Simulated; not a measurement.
# Mo2Rb4O8, PBE: a self-consistent calculation at fixed positions

Program: an electronic-structure code (development build), plane waves with its own PAW datasets. The cell is a slab in vacuum. It was generated, and needn't be a real material.

## Input

Lengths are in Å, energies in eV and positions fractional. Keys for the starting density, mixing and convergence are left out.

```yaml
crystal:
  lattice:
    - [6.068489, 0.0, 0.0]
    - [-0.057129, -7.66585, 0.0]
    - [0.0, 0.0, 20.88740605]
  atoms:
    - { symbol: Mo, position: [0.756588, 0.085149, 0.59777069] }
    - { symbol: Mo, position: [0.752204, 0.282192, 0.40222931] }
    - { symbol: Rb, position: [0.255914, 0.955764, 0.50829181] }
    - { symbol: Rb, position: [0.248546, 0.409288, 0.49056997] }
    - { symbol: O, position: [0.25825, 0.685995, 0.41014422] }
    - { symbol: O, position: [0.261639, 0.682334, 0.59118885] }
    - { symbol: O, position: [0.748045, 0.892803, 0.54860812] }
    - { symbol: O, position: [0.74828, 0.478989, 0.45474336] }
    - { symbol: Rb, position: [0.745982, 0.799654, 0.41604599] }
    - { symbol: Rb, position: [0.755838, 0.559394, 0.58521261] }
    - { symbol: O, position: [0.994226, 0.217284, 0.57693735] }
    - { symbol: O, position: [0.996744, 0.156403, 0.4223728] }
    - { symbol: O, position: [0.508595, 0.156419, 0.41948172] }
    - { symbol: O, position: [0.515275, 0.215468, 0.58008721] }
kpoints:
  mp_grid: { grid: [3, 3, 1], shift: [0.5, 0.5, 0.0] }
magnetization:
  spin_polarized: false
scf:
  occupations: { method: fermi_dirac }
hamiltonian:
  pseudopotentials: { kind: paw }
  xc: pbe
basis:
  ecutwfc: 420
efield:
  axis: 3
  dipole_correction: true
```

## Result

- Free energy: -27516.7274 eV per cell, -1965.4805 eV per atom (its zero depends on the PAW datasets)
- Energy extrapolated to zero smearing: -27516.3833 eV per cell
- Valence electrons: 112
- k-points at the start of the run: 5
- Spin: not polarised

Electrons near each atom are the smooth valence density's integral over a sphere (radii in Å: Mo 1.40, Rb 1.40, O 0.95). The spheres may overlap, only waves up to 11 Å⁻¹ are summed, and the values aren't ionic charges.

| Atom | Electrons |
|---|---|
| Mo 1 | 13.53 |
| Mo 2 | 13.39 |
| Rb 3 | 7.49 |
| Rb 4 | 7.50 |
| O 5 | 5.32 |
| O 6 | 5.31 |
| O 7 | 5.65 |
| O 8 | 5.60 |
| Rb 9 | 7.47 |
| Rb 10 | 7.47 |
| O 11 | 5.62 |
| O 12 | 5.60 |
| O 13 | 5.62 |
| O 14 | 5.61 |

Long-wave Fourier components of the smooth valence density, as its integral over the cell times exp(-iG·r), in electrons:

| h k l | d, Å | Re | Im |
|---|---|---|---|
| 0 0 1 | 20.887 | -97.9 | 0.12 |
| 0 0 2 | 10.444 | 61.1 | -0.15 |
| 0 1 0 | 7.666 | 7.11 | -17.6 |
| 0 1 1 | 7.197 | -7.93 | 19.2 |
| 0 1 -1 | 7.197 | -4.02 | 10.4 |
| 0 0 3 | 6.963 | -15.8 | 0.04 |
| 0 1 2 | 6.180 | 6.25 | -15.1 |
| 0 1 -2 | 6.180 | -0.18 | -0.36 |
| 1 0 0 | 6.068 | -0.32 | 23.6 |
| 1 0 1 | 5.827 | -0.10 | -18.3 |
| 1 0 -1 | 5.827 | 0.55 | -18.9 |
| 1 0 2 | 5.247 | 0.59 | 5.37 |
| 1 0 -2 | 5.247 | -0.54 | 6.32 |
| 0 0 4 | 5.222 | -22.8 | 0.18 |

This state isn't known to be the ground state.
